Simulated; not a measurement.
# HoH2, a composed functional: a self-consistent calculation at fixed positions

Program: an electronic-structure code (development build), plane waves with its own PAW datasets. The cell is a known structure type with other elements put in, then strained and with its atoms displaced. It was generated, and needn't be a real material.

## Input

Lengths are in Å, energies in eV and positions fractional. Keys for the starting density, mixing and convergence are left out.

```yaml
crystal:
  lattice:
    - [0.03343, 2.507668, 2.494891]
    - [2.537748, -0.021388, 2.549709]
    - [2.535049, 2.559788, -0.018689]
  atoms:
    - { symbol: Ho, position: [0.963285, 0.932248, 0.047193] }
    - { symbol: H, position: [0.230226, 0.275666, 0.204882] }
    - { symbol: H, position: [0.73776, 0.807413, 0.669575] }
kpoints:
  mp_grid: { grid: [6, 6, 6], shift: [0.5, 0.5, 0.0] }
magnetization:
  spin_polarized: false
scf:
  occupations: { method: fermi_dirac }
  lower_state_search: "off"
hamiltonian:
  pseudopotentials: { kind: paw }
  xc: { exchange: { rpw86: 0.58, rpbe: 0.42 }, correlation: lyp }
basis:
  ecutwfc: 420
```

## Result

- Free energy: -11384.1705 eV per cell, -3794.7235 eV per atom (its zero depends on the PAW datasets)
- Energy extrapolated to zero smearing: -11383.9151 eV per cell
- Valence electrons: 23
- k-points at the start of the run: 108
- Spin: not polarised

Electrons near each atom are the smooth valence density's integral over a sphere (radii in Å: Ho 1.40, H 0.66). The spheres may overlap, only waves up to 11 Å⁻¹ are summed, and the values aren't ionic charges.

| Atom | Electrons |
|---|---|
| Ho 1 | 19.14 |
| H 2 | 0.77 |
| H 3 | 0.78 |

Long-wave Fourier components of the smooth valence density, as the integral over the cell of the density times exp(-iG·r), in electrons:

| h k l | d, Å | Re | Im |
|---|---|---|---|
| 0 1 0 | 2.954 | 12.4 | 5.49 |
| 0 0 1 | 2.949 | 12.7 | -3.96 |
| 1 1 1 | 2.921 | 12.5 | 4.70 |
| 1 0 0 | 2.870 | 12.9 | 3.02 |
| 1 0 1 | 2.543 | 10.7 | -1.50 |
| 1 1 0 | 2.531 | 8.04 | 7.56 |
| 0 1 1 | 2.519 | 10.4 | 1.34 |
| 0 1 -1 | 1.821 | 6.98 | 4.95 |
| 1 1 2 | 1.801 | 8.93 | 1.05 |
| 1 2 1 | 1.799 | 6.69 | 5.78 |
| 1 -1 0 | 1.779 | 8.74 | -1.25 |
| 1 0 -1 | 1.773 | 7.77 | 3.78 |
| 2 1 1 | 1.768 | 7.46 | 4.74 |
| 1 0 2 | 1.547 | 6.03 | -2.15 |

This state isn't known to be the ground state. Spin polarisation was switched off, and a magnetic state may lie much lower.
